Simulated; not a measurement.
# SeBi2O2, a composed functional: a self-consistent calculation at fixed positions

Program: an electronic-structure code (development build), plane waves with its own PAW datasets. The cell is strained, with displaced atoms. It was generated, and needn't be a real material.

## Input

Lengths are in Å, energies in eV and positions fractional. Keys for the starting density, mixing and convergence are left out.

```yaml
crystal:
  lattice:
    - [-0.111313, 3.817726, 0.042716]
    - [4.164596, -0.111313, 0.109372]
    - [1.854994, 1.786169, -6.057256]
  atoms:
    - { symbol: Se, position: [0.025951, 0.963678, 0.015902] }
    - { symbol: Bi, position: [0.367846, 0.313853, 0.294856] }
    - { symbol: Bi, position: [0.591123, 0.638088, 0.688051] }
    - { symbol: O, position: [0.536353, 0.964116, 0.983884] }
    - { symbol: O, position: [0.987814, 0.503687, 0.991064] }
kpoints:
  mp_grid: { grid: [5, 5, 3], shift: [0.0, 0.5, 0.0] }
magnetization:
  spin_polarized: false
scf:
  occupations: { method: gaussian, width: 0.0967 }
  lower_state_search: "off"
hamiltonian:
  pseudopotentials: { kind: paw }
  xc: { exchange: { pbe: 0.35, slater: 0.65 }, correlation: pbesol }
basis:
  ecutwfc: 420
```

## Result

- Free energy: -30796.4683 eV per cell, -6159.2937 eV per atom (its zero depends on the PAW datasets)
- Energy extrapolated to zero smearing: -30796.4590 eV per cell
- Valence electrons: 58
- k-points at the start of the run: 38
- Spin: not polarised

Electrons near each atom are the smooth valence density's integral over a sphere (radii in Å: Se 1.40, Bi 1.40, O 0.95). The spheres may overlap, only waves up to 11 Å⁻¹ are summed, and the values aren't ionic charges.

| Atom | Electrons |
|---|---|
| Se 1 | 15.46 |
| Bi 2 | 12.62 |
| Bi 3 | 12.59 |
| O 4 | 5.65 |
| O 5 | 5.56 |

Long-wave Fourier components of the smooth valence density, as the integral over the cell of the density times exp(-iG·r), in electrons:

| h k l | d, Å | Re | Im |
|---|---|---|---|
| 0 0 1 | 6.125 | 17.0 | -0.99 |
| 0 1 0 | 4.002 | 1.67 | 2.44 |
| 0 1 1 | 3.870 | -0.14 | 0.47 |
| 1 0 0 | 3.666 | -2.30 | -2.32 |
| 1 0 1 | 3.615 | 4.97 | -3.03 |
| 0 0 2 | 3.063 | 6.84 | -2.07 |
| 0 1 -1 | 2.996 | 25.2 | 5.78 |
| 1 -1 0 | 2.892 | 15.9 | -2.86 |
| 0 1 2 | 2.835 | 23.2 | 5.18 |
| 1 0 -1 | 2.821 | 23.1 | 1.76 |
| 1 0 2 | 2.753 | 23.1 | 0.61 |
| 1 1 1 | 2.733 | 15.0 | 3.25 |
| 1 -1 1 | 2.636 | -7.11 | -4.15 |
| 1 -1 -1 | 2.595 | 1.82 | -0.84 |

This state isn't known to be the ground state.
